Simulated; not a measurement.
# F5Be2P, a composed functional: a self-consistent calculation at fixed positions

Program: an electronic-structure code (development build), plane waves with its own PAW datasets. The cell is a known structure type with other elements put in, then strained and with its atoms displaced. It was generated, and needn't be a real material.

## Input

Lengths are in Å, energies in eV and positions fractional. Keys for the starting density, mixing and convergence are left out.

```yaml
crystal:
  lattice:
    - [3.716905, 2.077654, 0.035462]
    - [3.824176, -2.200942, -0.002955]
    - [0.076541, -0.083358, -5.922792]
  atoms:
    - { symbol: F, position: [0.333053, 0.298193, 0.199374] }
    - { symbol: F, position: [0.579996, 0.913252, 0.475018] }
    - { symbol: Be, position: [0.676489, 0.611127, 0.586219] }
    - { symbol: F, position: [0.64718, 0.686413, 0.82554] }
    - { symbol: F, position: [0.028848, 0.357581, 0.523834] }
    - { symbol: Be, position: [0.365748, 0.242556, 0.433079] }
    - { symbol: F, position: [0.477277, 0.490049, 0.536695] }
    - { symbol: P, position: [0.998916, 0.017509, 0.998371] }
kpoints:
  mp_grid: { grid: [5, 5, 3], shift: [0.5, 0.0, 0.0] }
magnetization:
  spin_polarized: false
scf:
  occupations: { method: fermi_dirac }
  lower_state_search: "off"
hamiltonian:
  pseudopotentials: { kind: paw }
  xc:
    exchange: { pbe: { weight: 1.0, kappa: 1.244, mu: 0.259 } }
    correlation: { pbe: { weight: 1.0, beta: 0.0725 } }
basis:
  ecutwfc: 420
```

## Result

- Free energy: -5020.0548 eV per cell, -627.5069 eV per atom (its zero depends on the PAW datasets)
- Energy extrapolated to zero smearing: -5019.9744 eV per cell
- Valence electrons: 44
- k-points at the start of the run: 38
- Spin: not polarised

Electrons near each atom are the smooth valence density's integral over a sphere (radii in Å: F 0.96, Be 1.31, P 1.39). The spheres may overlap, only waves up to 11 Å⁻¹ are summed, and the values aren't ionic charges.

| Atom | Electrons |
|---|---|
| F 1 | 6.78 |
| F 2 | 7.07 |
| Be 3 | 11.07 |
| F 4 | 6.74 |
| F 5 | 7.01 |
| Be 6 | 10.04 |
| F 7 | 7.01 |
| P 8 | 3.53 |

Long-wave Fourier components of the smooth valence density, as its integral over the cell times exp(-iG·r), in electrons:

| h k l | d, Å | Re | Im |
|---|---|---|---|
| 0 0 1 | 5.922 | -13.2 | 1.24 |
| 0 1 0 | 3.786 | -7.05 | -2.71 |
| 1 1 0 | 3.768 | -10.2 | -4.30 |
| 1 0 0 | 3.655 | -10.4 | 0.67 |
| 0 1 1 | 3.226 | -4.13 | -0.66 |
| 1 1 1 | 3.190 | 13.3 | 4.67 |
| 1 1 -1 | 3.168 | -4.76 | -0.94 |
| 0 1 -1 | 3.155 | 13.7 | 5.69 |
| 1 0 -1 | 3.132 | 13.1 | -0.42 |
| 1 0 1 | 3.088 | -3.63 | -0.39 |
| 0 0 2 | 2.961 | 9.75 | -1.25 |
| 0 1 2 | 2.361 | -8.20 | 3.28 |
| 1 1 2 | 2.337 | 5.19 | -5.38 |
| 1 1 -2 | 2.319 | -3.90 | -0.22 |

This state isn't known to be the ground state.
